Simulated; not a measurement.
# GaLi5IrCl3, r2SCAN: a self-consistent calculation at fixed positions

Program: an electronic-structure code (development build), plane waves with its own PAW datasets. The cell is a stack of two films. It was generated, and needn't be a real material.

## Input

Lengths are in Å, energies in eV and positions fractional. Keys for the starting density, mixing and convergence are left out.

```yaml
crystal:
  lattice:
    - [4.015251, -0.010063, -0.007024]
    - [1.99891, 3.457657, 0.002753]
    - [-0.021383, 0.022025, 12.094211]
  atoms:
    - { symbol: Ga, position: [0.415797, 0.007813, 0.302562] }
    - { symbol: Li, position: [0.46411, 0.993019, 0.036195] }
    - { symbol: Li, position: [0.147062, 0.671112, 0.219111] }
    - { symbol: Ir, position: [0.783713, 0.396301, 0.122162] }
    - { symbol: Li, position: [0.768402, 0.328443, 0.407474] }
    - { symbol: Li, position: [0.104467, 0.621383, 0.603302] }
    - { symbol: Li, position: [0.378986, 0.023762, 0.827547] }
    - { symbol: Cl, position: [0.441025, 0.986373, 0.506475] }
    - { symbol: Cl, position: [0.800772, 0.257001, 0.723295] }
    - { symbol: Cl, position: [0.109951, 0.656976, 0.935598] }
kpoints:
  mp_grid: { grid: [5, 5, 2], shift: [0.5, 0.5, 0.5] }
magnetization:
  spin_polarized: false
scf:
  occupations: { method: fermi_dirac }
  lower_state_search: "off"
hamiltonian:
  pseudopotentials: { kind: paw }
  xc: r2scan
basis:
  ecutwfc: 500
```

## Result

- Free energy: -20022.5655 eV per cell, -2002.2565 eV per atom (its zero depends on the PAW datasets)
- Energy extrapolated to zero smearing: -20022.5246 eV per cell
- Valence electrons: 66
- k-points at the start of the run: 25
- Spin: not polarised

Electrons near each atom are the smooth valence density's integral over a sphere (radii in Å: Ga 1.40, Li 1.40, Ir 1.40, Cl 1.28). The spheres may overlap, only waves up to 11 Å⁻¹ are summed, and the values aren't ionic charges.

| Atom | Electrons |
|---|---|
| Ga 1 | 11.92 |
| Li 2 | 3.07 |
| Li 3 | 3.17 |
| Ir 4 | 15.81 |
| Li 5 | 2.71 |
| Li 6 | 2.51 |
| Li 7 | 2.61 |
| Cl 8 | 6.32 |
| Cl 9 | 6.26 |
| Cl 10 | 6.23 |

Long-wave Fourier components of the smooth valence density, as its integral over the cell times exp(-iG·r), in electrons:

| h k l | d, Å | Re | Im |
|---|---|---|---|
| 0 0 1 | 12.094 | 6.19 | -14.7 |
| 0 0 2 | 6.047 | -4.41 | -6.04 |
| 0 0 3 | 4.031 | -0.97 | -2.62 |
| 1 0 0 | 3.481 | -5.74 | 3.41 |
| 1 1 0 | 3.466 | -4.48 | -13.0 |
| 0 1 0 | 3.463 | 2.98 | -6.58 |
| 1 0 -1 | 3.350 | 5.67 | -1.68 |
| 1 0 1 | 3.341 | 8.57 | 13.2 |
| 1 1 -1 | 3.333 | 16.4 | -7.01 |
| 0 1 1 | 3.332 | -13.2 | -2.52 |
| 1 1 1 | 3.331 | -4.35 | 4.46 |
| 0 1 -1 | 3.326 | -8.81 | 1.46 |
| 0 0 4 | 3.023 | -2.96 | -5.88 |
| 1 0 -2 | 3.023 | -10.7 | 6.86 |

This state isn't known to be the ground state.
